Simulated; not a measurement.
# O2LuLi, r2SCAN: a self-consistent calculation at fixed positions

Program: an electronic-structure code (development build), plane waves with its own PAW datasets. The cell is a known structure type with other elements put in, then strained and with its atoms displaced. It was generated, and needn't be a real material.

## Input

Lengths are in Å, energies in eV and positions fractional. Keys for the starting density, mixing and convergence are left out.

```yaml
crystal:
  lattice:
    - [3.217192, -0.025512, -0.039866]
    - [-1.63069, 2.664275, 0.04877]
    - [-1.681991, 0.951748, 5.256137]
  atoms:
    - { symbol: O, position: [0.227062, 0.748369, 0.720975] }
    - { symbol: O, position: [0.760165, 0.228152, 0.281456] }
    - { symbol: Lu, position: [0.481194, 0.517893, 0.485485] }
    - { symbol: Li, position: [0.992988, 0.985612, 0.995079] }
kpoints:
  mp_grid: { grid: [7, 7, 4], shift: [0.0, 0.0, 0.5] }
magnetization:
  spin_polarized: false
scf:
  occupations: { method: cold, width: 0.0503 }
  lower_state_search: "off"
hamiltonian:
  pseudopotentials: { kind: paw }
  xc: r2scan
basis:
  ecutwfc: 500
```

## Result

- Free energy: -16092.6868 eV per cell, -4023.1717 eV per atom (its zero depends on the PAW datasets)
- Energy extrapolated to zero smearing: -16092.6868 eV per cell
- Valence electrons: 40
- k-points at the start of the run: 98
- Spin: not polarised

Electrons near each atom are the smooth valence density's integral over a sphere (radii in Å: O 0.95, Lu 1.40, Li 1.40). The spheres may overlap, only waves up to 11 Å⁻¹ are summed, and the values aren't ionic charges.

| Atom | Electrons |
|---|---|
| O 1 | 5.78 |
| O 2 | 5.86 |
| Lu 3 | 23.64 |
| Li 4 | 2.75 |

Long-wave Fourier components of the smooth valence density, as the integral over the cell of the density times exp(-iG·r), in electrons:

| h k l | d, Å | Re | Im |
|---|---|---|---|
| 0 0 1 | 5.224 | -21.2 | -1.82 |
| 1 -1 -1 | 2.742 | -14.2 | -2.42 |
| 1 0 0 | 2.686 | -13.4 | -1.78 |
| 0 0 2 | 2.612 | 9.63 | 3.13 |
| 0 1 0 | 2.605 | -13.4 | 1.95 |
| 1 0 -1 | 2.587 | 9.23 | 0.05 |
| 1 -1 0 | 2.585 | 8.91 | 3.78 |
| 0 1 1 | 2.527 | 9.18 | -0.64 |
| 1 -1 -2 | 2.297 | 23.1 | 0.36 |
| 1 0 1 | 2.230 | 22.0 | 3.25 |
| 0 1 -1 | 2.174 | 21.6 | -2.12 |
| 1 0 -2 | 2.069 | -9.72 | 0.89 |
| 0 1 2 | 2.046 | -9.39 | -0.54 |
| 1 -1 1 | 2.043 | -8.48 | -4.16 |

This state isn't known to be the ground state.
